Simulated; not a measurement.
# Ni2Ca2N2, a composed functional: a self-consistent calculation at fixed positions

Program: an electronic-structure code (development build), plane waves with its own PAW datasets. The cell is a known structure type with other elements put in, at an estimated volume. It was generated, and needn't be a real material.

## Input

Lengths are in Å, energies in eV and positions fractional. Keys for the starting density, mixing and convergence are left out.

```yaml
crystal:
  lattice:
    - [3.39480304, 0.0, 0.0]
    - [0.0, 3.39480304, 0.0]
    - [0.0, 0.0, 7.18709183]
  atoms:
    - { symbol: Ni, position: [0.0, 0.5, 0.0839], spin: 2.0 }
    - { symbol: Ni, position: [0.5, 0.0, 0.9161], spin: 2.0 }
    - { symbol: Ca, position: [0.0, 0.5, 0.6503], spin: 0.0 }
    - { symbol: Ca, position: [0.5, 0.0, 0.3497], spin: 0.0 }
    - { symbol: "N", position: [0.0, 0.5, 0.33], spin: 0.0 }
    - { symbol: "N", position: [0.5, 0.0, 0.67], spin: 0.0 }
kpoints:
  mp_grid: { grid: [5, 5, 3], shift: [0, 0, 0] }
magnetization:
  spin_polarized: true
scf:
  occupations: { method: cold, width: 0.1759 }
hamiltonian:
  pseudopotentials: { kind: paw }
  xc:
    exchange: pbe
    correlation: pbe
    exx: { coeff: 0.173, omega: 0.29 }
basis:
  ecutwfc: 420
```

## Result

- Free energy: -16080.4432 eV per cell, -2680.0739 eV per atom (its zero depends on the PAW datasets)
- Energy extrapolated to zero smearing: -16080.4431 eV per cell
- Valence electrons: 66
- k-points at the start of the run: 12
- Spin: collinear
- Total spin moment of the cell: about 2.1 μB

Electrons near each atom are the smooth valence density's integral over a sphere (radii in Å: Ni 1.38, Ca 1.40, N 1.02). The spheres may overlap, only waves up to 11 Å⁻¹ are summed, and the values aren't ionic charges. The spin moments are the program's own, from other spheres that don't overlap.

| Atom | Electrons | Spin moment, μB |
|---|---|---|
| Ni 1 | 17.83 | 0.81 |
| Ni 2 | 17.83 | 0.81 |
| Ca 3 | 8.79 | 0.01 |
| Ca 4 | 8.79 | 0.01 |
| N 5 | 4.94 | 0.17 |
| N 6 | 4.94 | 0.17 |

Long-wave Fourier components of the smooth valence density, as its integral over the cell times exp(-iG·r), in electrons:

| h k l | d, Å | Re | Im |
|---|---|---|---|
| 0 0 1 | 7.187 | 14.5 | 0.00 |
| 0 0 2 | 3.594 | 6.08 | 0.00 |
| 0 1 1 | 3.070 | 0.00 | 10.7 |
| 0 1 -1 | 3.070 | 0.00 | -10.7 |
| 1 0 1 | 3.070 | 0.00 | -10.7 |
| 1 0 -1 | 3.070 | 0.00 | 10.7 |
| 0 1 2 | 2.468 | 0.00 | 25.4 |
| 0 1 -2 | 2.468 | 0.00 | -25.4 |
| 1 0 2 | 2.468 | 0.00 | -25.4 |
| 1 0 -2 | 2.468 | 0.00 | 25.4 |
| 1 1 0 | 2.401 | -38.4 | 0.00 |
| 1 -1 0 | 2.401 | -38.4 | 0.00 |
| 0 0 3 | 2.396 | 14.1 | 0.00 |
| 1 1 1 | 2.277 | -12.3 | -0.07 |

This state isn't known to be the ground state.
